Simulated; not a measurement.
# Tb4In2Sb4, PBEsol: a self-consistent calculation at fixed positions

Program: an electronic-structure code (development build), plane waves with its own PAW datasets. The cell is a known structure type with other elements put in, at an estimated volume. It was generated, and needn't be a real material.

## Input

Lengths are in Å, energies in eV and positions fractional. Keys for the starting density, mixing and convergence are left out.

```yaml
crystal:
  lattice:
    - [7.759256, 0.0, 0.0]
    - [0.0, 7.759256, 0.0]
    - [0.0, 0.0, 4.451926]
  atoms:
    - { symbol: Tb, position: [0.17836, 0.67836, 0.5] }
    - { symbol: Tb, position: [0.32164, 0.17836, 0.5] }
    - { symbol: Tb, position: [0.82164, 0.32164, 0.5] }
    - { symbol: Tb, position: [0.67836, 0.82164, 0.5] }
    - { symbol: In, position: [0.0, 0.0, 0.0] }
    - { symbol: In, position: [0.5, 0.5, 0.0] }
    - { symbol: Sb, position: [0.37868, 0.87868, 0.0] }
    - { symbol: Sb, position: [0.12132, 0.37868, 0.0] }
    - { symbol: Sb, position: [0.62132, 0.12132, 0.0] }
    - { symbol: Sb, position: [0.87868, 0.62132, 0.0] }
kpoints:
  mp_grid: { grid: [3, 3, 4], shift: [0.5, 0.5, 0.0] }
magnetization:
  spin_polarized: false
scf:
  occupations: { method: fermi_dirac, width: 0.0529 }
  lower_state_search: "off"
hamiltonian:
  pseudopotentials: { kind: paw }
  xc: pbesol
basis:
  ecutwfc: 420
```

## Result

- Free energy: -76018.0068 eV per cell, -7601.8007 eV per atom (its zero depends on the PAW datasets)
- Energy extrapolated to zero smearing: -76017.2402 eV per cell
- Valence electrons: 162
- k-points at the start of the run: 9
- Spin: not polarised

Electrons near each atom are the smooth valence density's integral over a sphere (radii in Å: Tb 1.40, In 1.40, Sb 1.40). The spheres may overlap, only waves up to 11 Å⁻¹ are summed, and the values aren't ionic charges.

| Atom | Electrons |
|---|---|
| Tb 1 | 16.88 |
| Tb 2 | 16.88 |
| Tb 3 | 16.88 |
| Tb 4 | 16.88 |
| In 5 | 11.45 |
| In 6 | 11.45 |
| Sb 7 | 13.31 |
| Sb 8 | 13.31 |
| Sb 9 | 13.31 |
| Sb 10 | 13.31 |

Long-wave Fourier components of the smooth valence density, as its integral over the cell times exp(-iG·r), in electrons:

| h k l | d, Å | Re | Im |
|---|---|---|---|
| 1 1 0 | 5.487 | -16.7 | 0.00 |
| 1 -1 0 | 5.487 | -16.7 | 0.00 |
| 0 0 1 | 4.452 | 6.77 | 0.00 |
| 0 2 0 | 3.880 | -13.9 | 0.00 |
| 2 0 0 | 3.880 | -13.9 | 0.00 |
| 1 2 0 | 3.470 | -8.84 | 0.00 |
| 1 -2 0 | 3.470 | 8.84 | 0.00 |
| 2 1 0 | 3.470 | 8.84 | 0.00 |
| 2 -1 0 | 3.470 | -8.84 | 0.00 |
| 1 1 1 | 3.457 | 5.94 | 0.00 |
| 1 1 -1 | 3.457 | 5.94 | 0.00 |
| 1 -1 1 | 3.457 | 5.94 | 0.00 |
| 1 -1 -1 | 3.457 | 5.94 | 0.00 |
| 0 2 1 | 2.925 | 44.6 | 0.00 |

This state isn't known to be the ground state.
